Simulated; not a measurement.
# Mg3Tb, r2SCAN: a self-consistent calculation at fixed positions

Program: an electronic-structure code (development build), plane waves with its own PAW datasets. The cell is strained, with displaced atoms. It was generated, and needn't be a real material.

## Input

Lengths are in Å, energies in eV and positions fractional. Keys for the starting density, mixing and convergence are left out.

```yaml
crystal:
  lattice:
    - [-0.002192, 3.779188, 3.776643]
    - [3.778697, 0.000666, 3.773785]
    - [3.786364, 3.783997, -0.007001]
  atoms:
    - { symbol: Mg, position: [0.550632, 0.374539, 0.534205] }
    - { symbol: Tb, position: [0.996811, 0.050083, 0.946964] }
    - { symbol: Mg, position: [0.217315, 0.242577, 0.272669] }
    - { symbol: Mg, position: [0.760884, 0.755881, 0.752648] }
kpoints:
  mp_grid: { grid: [4, 4, 4], shift: [0.0, 0.0, 0.0] }
magnetization:
  spin_polarized: false
scf:
  occupations: { method: tetrahedron }
hamiltonian:
  pseudopotentials: { kind: paw }
  xc: r2scan
basis:
  ecutwfc: 500
```

## Result

- Free energy: -15729.9796 eV per cell, -3932.4949 eV per atom (its zero depends on the PAW datasets)
- Valence electrons: 49
- k-points at the start of the run: 36
- Spin: not polarised

Electrons near each atom are the smooth valence density's integral over a sphere (radii in Å: Mg 1.40, Tb 1.40). The spheres may overlap, only waves up to 11 Å⁻¹ are summed, and the values aren't ionic charges.

| Atom | Electrons |
|---|---|
| Mg 1 | 8.87 |
| Tb 2 | 16.77 |
| Mg 3 | 8.88 |
| Mg 4 | 8.89 |

Long-wave Fourier components of the smooth valence density, as its integral over the cell times exp(-iG·r), in electrons:

| h k l | d, Å | Re | Im |
|---|---|---|---|
| 0 0 1 | 4.374 | 4.59 | 6.62 |
| 1 0 0 | 4.366 | 8.91 | 3.03 |
| 1 1 1 | 4.363 | 4.59 | -1.51 |
| 0 1 0 | 4.362 | 8.66 | -10.4 |
| 0 1 1 | 3.784 | 4.43 | 5.66 |
| 1 0 1 | 3.781 | 3.73 | 0.88 |
| 1 1 0 | 3.779 | 4.46 | -1.51 |
| 1 0 -1 | 2.677 | 29.6 | -2.01 |
| 1 1 2 | 2.676 | 29.7 | 2.92 |
| 0 1 -1 | 2.674 | 25.2 | 0.40 |
| 1 -1 0 | 2.673 | 26.2 | -1.65 |
| 2 1 1 | 2.671 | 30.0 | 0.99 |
| 1 2 1 | 2.670 | 26.6 | 2.89 |
| 0 1 2 | 2.284 | 3.81 | 0.76 |

This state isn't known to be the ground state.
